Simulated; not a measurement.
# Ti6Hg2, PBE: a self-consistent calculation at fixed positions

Program: an electronic-structure code (development build), plane waves with its own PAW datasets. The cell is strained, with displaced atoms. It was generated, and needn't be a real material.

## Input

Lengths are in Å, energies in eV and positions fractional. Keys for the starting density, mixing and convergence are left out.

```yaml
crystal:
  lattice:
    - [5.210262, 0.00948, -0.194657]
    - [0.00948, 5.27899, 0.127543]
    - [-0.194657, 0.127543, 5.312423]
  atoms:
    - { symbol: Ti, position: [0.258879, 0.985975, 0.497855] }
    - { symbol: Ti, position: [0.522482, 0.739435, 0.984017] }
    - { symbol: Ti, position: [0.760587, 0.973213, 0.510042] }
    - { symbol: Ti, position: [0.461147, 0.212846, 0.993738] }
    - { symbol: Ti, position: [0.000241, 0.507784, 0.767977] }
    - { symbol: Ti, position: [0.007228, 0.521953, 0.236236] }
    - { symbol: Hg, position: [0.997546, 0.966722, 0.005426] }
    - { symbol: Hg, position: [0.49523, 0.506814, 0.525691] }
kpoints:
  mp_grid: { grid: [4, 4, 4], shift: [0.5, 0.5, 0.0] }
magnetization:
  spin_polarized: false
scf:
  occupations: { method: fermi_dirac }
  lower_state_search: "off"
hamiltonian:
  pseudopotentials: { kind: paw }
  xc: pbe
basis:
  ecutwfc: 420
```

## Result

- Free energy: -42624.8362 eV per cell, -5328.1045 eV per atom (its zero depends on the PAW datasets)
- Energy extrapolated to zero smearing: -42624.6747 eV per cell
- Valence electrons: 112
- k-points at the start of the run: 32
- Spin: not polarised

Electrons near each atom are the smooth valence density's integral over a sphere (radii in Å: Ti 1.40, Hg 1.40). The spheres may overlap, only waves up to 11 Å⁻¹ are summed, and the values aren't ionic charges.

| Atom | Electrons |
|---|---|
| Ti 1 | 10.88 |
| Ti 2 | 10.94 |
| Ti 3 | 10.87 |
| Ti 4 | 10.85 |
| Ti 5 | 10.91 |
| Ti 6 | 10.91 |
| Hg 7 | 18.94 |
| Hg 8 | 18.85 |

Long-wave Fourier components of the smooth valence density, as its integral over the cell times exp(-iG·r), in electrons:

| h k l | d, Å | Re | Im |
|---|---|---|---|
| 0 0 1 | 5.297 | 2.16 | 4.04 |
| 0 1 0 | 5.274 | 1.21 | 8.97 |
| 1 0 0 | 5.200 | 0.48 | -1.73 |
| 1 0 -1 | 3.856 | 15.2 | 3.84 |
| 0 1 1 | 3.831 | 11.8 | -1.91 |
| 1 1 0 | 3.715 | 6.68 | 4.07 |
| 1 -1 0 | 3.691 | 14.3 | -3.26 |
| 0 1 -1 | 3.650 | 11.1 | 2.95 |
| 1 0 1 | 3.580 | 12.6 | -4.10 |
| 1 -1 -1 | 3.159 | 0.99 | -5.49 |
| 1 1 -1 | 3.068 | -6.14 | 1.14 |
| 1 1 1 | 3.015 | -4.03 | 3.60 |
| 1 -1 1 | 2.913 | -2.06 | -1.52 |
| 0 0 2 | 2.648 | 35.0 | -2.77 |

This state isn't known to be the ground state.
